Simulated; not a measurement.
# Pr4Sn4Mg2, r2SCAN: a self-consistent calculation at fixed positions

Program: an electronic-structure code (development build), plane waves with its own PAW datasets. The cell is a known structure type with other elements put in, then strained and with its atoms displaced. It was generated, and needn't be a real material.

## Input

Lengths are in Å, energies in eV and positions fractional. Keys for the starting density, mixing and convergence are left out.

```yaml
crystal:
  lattice:
    - [7.841795, 0.082536, 0.100017]
    - [0.082536, 8.05677, -0.315667]
    - [0.058908, -0.18592, 4.686638]
  atoms:
    - { symbol: Pr, position: [0.17772, 0.691424, 0.512914] }
    - { symbol: Pr, position: [0.328578, 0.177257, 0.513319] }
    - { symbol: Pr, position: [0.819015, 0.319949, 0.516541] }
    - { symbol: Pr, position: [0.676059, 0.823826, 0.511127] }
    - { symbol: Sn, position: [0.377369, 0.86473, 0.978481] }
    - { symbol: Sn, position: [0.112233, 0.39125, 0.009991] }
    - { symbol: Sn, position: [0.609812, 0.109761, 0.976336] }
    - { symbol: Sn, position: [0.890587, 0.613591, 0.997083] }
    - { symbol: Mg, position: [0.998358, 0.005965, 0.005096] }
    - { symbol: Mg, position: [0.487472, 0.512343, 0.016126] }
kpoints:
  mp_grid: { grid: [3, 3, 4], shift: [0.5, 0.0, 0.0] }
magnetization:
  spin_polarized: false
scf:
  occupations: { method: gaussian, width: 0.2001 }
  lower_state_search: standard
hamiltonian:
  pseudopotentials: { kind: paw }
  xc: r2scan
basis:
  ecutwfc: 500
```

## Result

- Free energy: -55801.7878 eV per cell, -5580.1788 eV per atom (its zero depends on the PAW datasets)
- Energy extrapolated to zero smearing: -55801.2501 eV per cell
- Valence electrons: 128
- k-points at the start of the run: 19
- Spin: not polarised

Electrons near each atom are the smooth valence density's integral over a sphere (radii in Å: Pr 1.40, Sn 1.40, Mg 1.40). The spheres may overlap, only waves up to 11 Å⁻¹ are summed, and the values aren't ionic charges.

| Atom | Electrons |
|---|---|
| Pr 1 | 10.38 |
| Pr 2 | 10.34 |
| Pr 3 | 10.34 |
| Pr 4 | 10.37 |
| Sn 5 | 12.47 |
| Sn 6 | 12.51 |
| Sn 7 | 12.45 |
| Sn 8 | 12.51 |
| Mg 9 | 8.75 |
| Mg 10 | 8.76 |

Long-wave Fourier components of the smooth valence density, as its integral over the cell times exp(-iG·r), in electrons:

| h k l | d, Å | Re | Im |
|---|---|---|---|
| 0 1 0 | 8.036 | -0.09 | 2.45 |
| 1 0 0 | 7.838 | -0.10 | -1.34 |
| 1 1 0 | 5.675 | -14.3 | 0.18 |
| 1 -1 0 | 5.550 | -18.1 | 1.68 |
| 0 0 1 | 4.675 | 25.1 | 4.54 |
| 0 1 -1 | 4.187 | -1.66 | -1.49 |
| 1 0 1 | 4.063 | 0.50 | -3.34 |
| 0 2 0 | 4.018 | -0.14 | -1.02 |
| 1 0 -1 | 3.969 | 1.82 | 0.43 |
| 2 0 0 | 3.919 | 3.17 | 1.57 |
| 0 1 1 | 3.909 | -2.17 | 4.38 |
| 1 -1 1 | 3.712 | -0.43 | -1.35 |
| 1 1 -1 | 3.675 | -0.42 | 1.10 |
| 1 2 0 | 3.609 | 7.40 | 2.96 |

This state isn't known to be the ground state.
